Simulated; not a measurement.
# CoN2C2Se2, a composed functional: a self-consistent calculation at fixed positions

Program: an electronic-structure code (development build), plane waves with its own PAW datasets. The cell is a known structure type with other elements put in, at an estimated volume. It was generated, and needn't be a real material.

## Input

Lengths are in Å, energies in eV and positions fractional. Keys for the starting density, mixing and convergence are left out.

```yaml
crystal:
  lattice:
    - [0.0, 3.87173811, 0.0]
    - [5.53918223, -1.93586855, 0.0]
    - [1.81408983, 0.0, -6.14784538]
  atoms:
    - { symbol: Co, position: [0.0, 0.0, 0.0] }
    - { symbol: "N", position: [0.86201, 0.72402, 0.82944] }
    - { symbol: "N", position: [0.13799, 0.27598, 0.17056] }
    - { symbol: C, position: [0.7618, 0.5236, 0.7829] }
    - { symbol: C, position: [0.2382, 0.4764, 0.2171] }
    - { symbol: Se, position: [0.6218, 0.2436, 0.739] }
    - { symbol: Se, position: [0.3782, 0.7564, 0.261] }
kpoints:
  mp_grid: { grid: [3, 2, 2], shift: [0, 0, 0] }
magnetization:
  spin_polarized: false
scf:
  occupations: { method: methfessel_paxton, width: 0.0129 }
hamiltonian:
  pseudopotentials: { kind: paw }
  xc:
    exchange: pbe
    correlation: pbe
    exx: { coeff: 0.223, omega: 0.193 }
basis:
  ecutwfc: 420
```

## Result

The hybrid ran on the mesh above. Its free energy and density were then corrected to a 5×4×3 mesh, by adding the change that a PBE run showed between the two meshes.

- Free energy: -17330.1753 eV per cell, -2475.7393 eV per atom (its zero depends on the PAW datasets)
- Valence electrons: 67
- k-points at the start of the run: 8
- Spin: not polarised

Electrons near each atom are the smooth valence density's integral over a sphere (radii in Å: Co 1.39, N 1.02, C 1.06, Se 1.40). The spheres may overlap, only waves up to 11 Å⁻¹ are summed, and the values aren't ionic charges.

| Atom | Electrons |
|---|---|
| Co 1 | 16.31 |
| N 2 | 5.18 |
| N 3 | 5.18 |
| C 4 | 4.74 |
| C 5 | 4.74 |
| Se 6 | 15.53 |
| Se 7 | 15.53 |

Long-wave Fourier components of the smooth valence density, as its integral over the cell times exp(-iG·r), in electrons:

| h k l | d, Å | Re | Im |
|---|---|---|---|
| 0 0 1 | 6.148 | 19.4 | 0.00 |
| 0 1 0 | 5.313 | 8.41 | 0.00 |
| 0 1 1 | 4.737 | 31.2 | 0.00 |
| 1 -1 0 | 3.638 | 1.57 | 0.00 |
| 1 0 0 | 3.638 | 1.58 | 0.00 |
| 0 1 -1 | 3.553 | -4.76 | 0.00 |
| 1 0 1 | 3.273 | -8.82 | 0.00 |
| 1 -1 -1 | 3.273 | -8.83 | 0.00 |
| 0 0 2 | 3.074 | -16.8 | 0.00 |
| 0 1 2 | 3.063 | 7.62 | 0.00 |
| 1 -1 1 | 3.006 | 39.5 | 0.00 |
| 1 0 -1 | 3.006 | 39.5 | 0.00 |
| 0 2 1 | 2.737 | 16.0 | 0.00 |
| 0 2 0 | 2.656 | -10.4 | 0.00 |

This state isn't known to be the ground state.
